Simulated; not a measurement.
# Sr2Mo2O8, a composed functional: a self-consistent calculation at fixed positions

Program: an electronic-structure code (development build), plane waves with its own PAW datasets. The cell is disordered. It was generated, and needn't be a real material.

## Input

Lengths are in Å, energies in eV and positions fractional. Keys for the starting density, mixing and convergence are left out.

```yaml
crystal:
  lattice:
    - [6.55228, -0.941469, -0.766725]
    - [-0.422558, 4.696582, -0.140687]
    - [0.37851, 0.554531, 6.41941]
  atoms:
    - { symbol: Sr, position: [0.12627, 0.535995, 0.599885] }
    - { symbol: Sr, position: [0.688713, 0.824847, 0.351039] }
    - { symbol: Mo, position: [0.268549, 0.10439, 0.279095] }
    - { symbol: Mo, position: [0.407241, 0.109924, 0.845127] }
    - { symbol: O, position: [0.740983, 0.531721, 0.728465] }
    - { symbol: O, position: [0.964105, 0.975797, 0.712843] }
    - { symbol: O, position: [0.571293, 0.276555, 0.520339] }
    - { symbol: O, position: [0.845702, 0.272491, 0.913475] }
    - { symbol: O, position: [0.958194, 0.970497, 0.039635] }
    - { symbol: O, position: [0.873116, 0.390328, 0.247935] }
    - { symbol: O, position: [0.699434, 0.892318, 0.800701] }
    - { symbol: O, position: [0.357892, 0.581806, 0.088808] }
kpoints:
  mp_grid: { grid: [3, 4, 3], shift: [0.0, 0.0, 0.5] }
magnetization:
  spin_polarized: false
scf:
  occupations: { method: fermi_dirac }
  lower_state_search: "off"
hamiltonian:
  pseudopotentials: { kind: paw }
  xc: { exchange: r2scan, correlation: pbe }
basis:
  ecutwfc: 500
```

## Result

- Free energy: -21563.5776 eV per cell, -1796.9648 eV per atom (its zero depends on the PAW datasets)
- Energy extrapolated to zero smearing: -21563.3377 eV per cell
- Valence electrons: 96
- k-points at the start of the run: 19
- Spin: not polarised

Electrons near each atom are the smooth valence density's integral over a sphere (radii in Å: Sr 1.40, Mo 1.40, O 0.95). The spheres may overlap, only waves up to 11 Å⁻¹ are summed, and the values aren't ionic charges.

| Atom | Electrons |
|---|---|
| Sr 1 | 8.01 |
| Sr 2 | 7.97 |
| Mo 3 | 12.01 |
| Mo 4 | 11.93 |
| O 5 | 5.33 |
| O 6 | 5.38 |
| O 7 | 5.44 |
| O 8 | 5.23 |
| O 9 | 5.32 |
| O 10 | 5.37 |
| O 11 | 5.32 |
| O 12 | 5.39 |

Long-wave Fourier components of the smooth valence density, as its integral over the cell times exp(-iG·r), in electrons:

| h k l | d, Å | Re | Im |
|---|---|---|---|
| 1 0 0 | 6.481 | -1.27 | 3.82 |
| 0 0 1 | 6.435 | 2.63 | 6.15 |
| 1 0 -1 | 4.708 | 9.83 | -1.18 |
| 0 1 0 | 4.593 | 11.7 | -10.6 |
| 1 0 1 | 4.437 | -8.18 | -1.70 |
| 1 -1 0 | 4.216 | 4.02 | -7.45 |
| 0 1 1 | 3.804 | 6.91 | -0.39 |
| 0 1 -1 | 3.676 | 7.72 | -3.38 |
| 1 -1 -1 | 3.649 | -1.28 | 8.57 |
| 1 -1 1 | 3.417 | 4.23 | 1.02 |
| 1 1 0 | 3.407 | -8.45 | -0.93 |
| 2 0 0 | 3.241 | -8.12 | 11.6 |
| 0 0 2 | 3.217 | -14.4 | 5.72 |
| 1 1 -1 | 3.016 | 16.4 | -4.24 |

This state isn't known to be the ground state.
